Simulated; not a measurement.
# Ba6Pb2Sb2, PBE: a self-consistent calculation at fixed positions

Program: an electronic-structure code (development build), plane waves with its own PAW datasets. The cell is a known structure type with other elements put in, at an estimated volume. It was generated, and needn't be a real material.

## Input

Lengths are in Å, energies in eV and positions fractional. Keys for the starting density, mixing and convergence are left out.

```yaml
crystal:
  lattice:
    - [0.0, 7.940364, 0.0]
    - [7.940364, 0.0, 0.0]
    - [3.970182, 3.970182, -5.61492]
  atoms:
    - { symbol: Ba, position: [0.25, 0.2312, 0.5] }
    - { symbol: Ba, position: [0.75, 0.7688, 0.5] }
    - { symbol: Ba, position: [0.25941, 0.25941, 0.98118] }
    - { symbol: Ba, position: [0.24059, 0.74059, 0.01882] }
    - { symbol: Ba, position: [0.74059, 0.74059, 0.01882] }
    - { symbol: Ba, position: [0.75941, 0.25941, 0.98118] }
    - { symbol: Pb, position: [0.25, 0.74967, 0.5] }
    - { symbol: Pb, position: [0.75, 0.25033, 0.5] }
    - { symbol: Sb, position: [0.0, 0.0, 0.0] }
    - { symbol: Sb, position: [0.5, 0.5, 0.0] }
kpoints:
  mp_grid: { grid: [3, 3, 3], shift: [0.0, 0.0, 0.0] }
magnetization:
  spin_polarized: false
scf:
  occupations: { method: fermi_dirac }
  lower_state_search: "off"
hamiltonian:
  pseudopotentials: { kind: paw }
  xc: pbe
basis:
  ecutwfc: 420
```

## Result

- Free energy: -72474.5899 eV per cell, -7247.4590 eV per atom (its zero depends on the PAW datasets)
- Energy extrapolated to zero smearing: -72474.4285 eV per cell
- Valence electrons: 118
- k-points at the start of the run: 8
- Spin: not polarised

Electrons near each atom are the smooth valence density's integral over a sphere (radii in Å: Ba 1.40, Pb 1.40, Sb 1.40). The spheres may overlap, only waves up to 11 Å⁻¹ are summed, and the values aren't ionic charges.

| Atom | Electrons |
|---|---|
| Ba 1 | 7.57 |
| Ba 2 | 7.57 |
| Ba 3 | 7.57 |
| Ba 4 | 7.57 |
| Ba 5 | 7.57 |
| Ba 6 | 7.57 |
| Pb 7 | 12.02 |
| Pb 8 | 12.02 |
| Sb 9 | 13.82 |
| Sb 10 | 13.82 |

Long-wave Fourier components of the smooth valence density, as its integral over the cell times exp(-iG·r), in electrons:

| h k l | d, Å | Re | Im |
|---|---|---|---|
| 0 1 0 | 6.483 | -0.06 | 0.00 |
| 0 1 1 | 6.483 | 0.06 | 0.00 |
| 0 0 1 | 5.615 | 16.3 | 0.00 |
| 1 1 1 | 5.615 | 16.4 | 0.00 |
| 1 -1 0 | 5.615 | 16.4 | 0.00 |
| 1 1 0 | 3.970 | 31.0 | 0.00 |
| 1 1 2 | 3.970 | 31.0 | 0.00 |
| 1 -1 1 | 3.970 | 31.0 | 0.00 |
| 1 -1 -1 | 3.970 | 31.0 | 0.00 |
| 0 2 1 | 3.970 | 30.6 | 0.00 |
| 2 0 1 | 3.970 | 30.9 | 0.00 |
| 0 1 2 | 3.386 | 3.91 | 0.00 |
| 0 1 -1 | 3.386 | -3.91 | 0.00 |
| 1 2 1 | 3.386 | 2.03 | 0.00 |

This state isn't known to be the ground state.
